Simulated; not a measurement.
# Au2F12Er, a composed functional: a self-consistent calculation at fixed positions

Program: an electronic-structure code (development build), plane waves with its own PAW datasets. The cell is a known structure type with other elements put in, at an estimated volume. It was generated, and needn't be a real material.

## Input

Lengths are in Å, energies in eV and positions fractional. Keys for the starting density, mixing and convergence are left out.

```yaml
crystal:
  lattice:
    - [5.056935, 0.0, 0.0]
    - [0.0, 5.056935, 0.0]
    - [0.0, 0.0, 8.491701]
  atoms:
    - { symbol: Au, position: [0.0, 0.5, 0.278] }
    - { symbol: Au, position: [0.5, 0.0, 0.722] }
    - { symbol: F, position: [0.262, 0.762, 0.278] }
    - { symbol: F, position: [0.762, 0.738, 0.722] }
    - { symbol: F, position: [0.738, 0.238, 0.278] }
    - { symbol: F, position: [0.238, 0.262, 0.722] }
    - { symbol: F, position: [0.0, 0.5, 0.057] }
    - { symbol: F, position: [0.5, 0.0, 0.943] }
    - { symbol: F, position: [0.0, 0.5, 0.499] }
    - { symbol: F, position: [0.5, 0.0, 0.501] }
    - { symbol: Er, position: [0.0, 0.0, 0.0] }
    - { symbol: F, position: [0.262, 0.238, 0.278] }
    - { symbol: F, position: [0.238, 0.738, 0.722] }
    - { symbol: F, position: [0.738, 0.762, 0.278] }
    - { symbol: F, position: [0.762, 0.262, 0.722] }
kpoints:
  mp_grid: { grid: [4, 4, 2], shift: [0.5, 0.5, 0.0] }
magnetization:
  spin_polarized: false
scf:
  occupations: { method: fermi_dirac }
  lower_state_search: "off"
hamiltonian:
  pseudopotentials: { kind: paw }
  xc: { exchange: { pbe: 0.7, rpw86: 0.3 }, correlation: vwn5 }
basis:
  ecutwfc: 420
```

## Result

- Free energy: -48544.3985 eV per cell, -3236.2932 eV per atom (its zero depends on the PAW datasets)
- Energy extrapolated to zero smearing: -48544.0720 eV per cell
- Valence electrons: 144
- k-points at the start of the run: 6
- Spin: not polarised

Electrons near each atom are the smooth valence density's integral over a sphere (radii in Å: Au 1.40, F 0.96, Er 1.40). The spheres may overlap, only waves up to 11 Å⁻¹ are summed, and the values aren't ionic charges.

| Atom | Electrons |
|---|---|
| Au 1 | 19.11 |
| Au 2 | 19.11 |
| F 3 | 6.71 |
| F 4 | 6.71 |
| F 5 | 6.71 |
| F 6 | 6.71 |
| F 7 | 6.78 |
| F 8 | 6.78 |
| F 9 | 6.67 |
| F 10 | 6.67 |
| Er 11 | 19.72 |
| F 12 | 6.71 |
| F 13 | 6.71 |
| F 14 | 6.71 |
| F 15 | 6.71 |

Long-wave Fourier components of the smooth valence density, as its integral over the cell times exp(-iG·r), in electrons:

| h k l | d, Å | Re | Im |
|---|---|---|---|
| 0 0 1 | 8.492 | 3.54 | 0.00 |
| 0 1 0 | 5.057 | 18.2 | 0.00 |
| 1 0 0 | 5.057 | 18.2 | 0.00 |
| 0 1 1 | 4.345 | 17.3 | 29.0 |
| 0 1 -1 | 4.345 | 17.3 | -29.0 |
| 1 0 1 | 4.345 | 17.3 | -29.0 |
| 1 0 -1 | 4.345 | 17.3 | 29.0 |
| 0 0 2 | 4.246 | -34.4 | 0.00 |
| 1 1 0 | 3.576 | -33.4 | 0.00 |
| 1 -1 0 | 3.576 | -33.4 | 0.00 |
| 1 1 1 | 3.296 | 20.3 | 0.00 |
| 1 1 -1 | 3.296 | 20.3 | 0.00 |
| 1 -1 1 | 3.296 | 20.3 | 0.00 |
| 1 -1 -1 | 3.296 | 20.3 | 0.00 |

This state isn't known to be the ground state.
